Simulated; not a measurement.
# Rh3Pa, a composed functional: a self-consistent calculation at fixed positions

Program: an electronic-structure code (development build), plane waves with its own PAW datasets. The cell is strained, with displaced atoms. It was generated, and needn't be a real material.

## Input

Lengths are in Å, energies in eV and positions fractional. Keys for the starting density, mixing and convergence are left out.

```yaml
crystal:
  lattice:
    - [4.119011, 0.008948, 0.02017]
    - [0.008948, 4.117018, -0.019611]
    - [0.02017, -0.019611, 4.135695]
  atoms:
    - { symbol: Rh, position: [0.993156, 0.496303, 0.482772] }
    - { symbol: Rh, position: [0.499835, 0.000365, 0.516365] }
    - { symbol: Rh, position: [0.520239, 0.537262, 0.996306] }
    - { symbol: Pa, position: [0.01256, 0.022692, 0.986271] }
kpoints:
  mp_grid: { grid: [3, 3, 3], shift: [0, 0, 0] }
magnetization:
  spin_polarized: false
scf:
  occupations: { method: fermi_dirac }
hamiltonian:
  pseudopotentials: { kind: paw }
  xc: { exchange: pbe, correlation: pbe, exx: { coeff: 0.251 } }
basis:
  ecutwfc: 420
```

## Result

The hybrid ran on the mesh above. Its free energy and density were then corrected to a 5×5×4 mesh, by adding the change that a PBE run showed between the two meshes.

- Free energy: -32861.4257 eV per cell, -8215.3564 eV per atom (its zero depends on the PAW datasets)
- Valence electrons: 64
- k-points at the start of the run: 14
- Spin: not polarised

Electrons near each atom are the smooth valence density's integral over a sphere (radii in Å: Rh 1.40, Pa 1.40). The spheres may overlap, only waves up to 11 Å⁻¹ are summed, and the values aren't ionic charges.

| Atom | Electrons |
|---|---|
| Rh 1 | 16.33 |
| Rh 2 | 16.34 |
| Rh 3 | 16.34 |
| Pa 4 | 9.69 |

Long-wave Fourier components of the smooth valence density, as its integral over the cell times exp(-iG·r), in electrons:

| h k l | d, Å | Re | Im |
|---|---|---|---|
| 0 0 1 | 4.135 | -5.88 | 0.88 |
| 1 0 0 | 4.119 | -5.92 | 1.65 |
| 0 1 0 | 4.117 | -5.70 | 1.69 |
| 1 0 1 | 2.933 | -6.04 | -1.52 |
| 0 1 -1 | 2.932 | -5.91 | -0.27 |
| 1 1 0 | 2.918 | -6.91 | -5.36 |
| 1 -1 0 | 2.905 | -6.21 | 1.16 |
| 1 0 -1 | 2.904 | -6.13 | 2.65 |
| 0 1 1 | 2.904 | -5.96 | 4.46 |
| 1 -1 1 | 2.393 | 28.0 | 1.75 |
| 1 1 1 | 2.385 | 27.4 | -2.58 |
| 1 1 -1 | 2.384 | 27.2 | -3.48 |
| 1 -1 -1 | 2.362 | 27.6 | 0.79 |
| 0 0 2 | 2.068 | 22.3 | 0.69 |

This state isn't known to be the ground state.
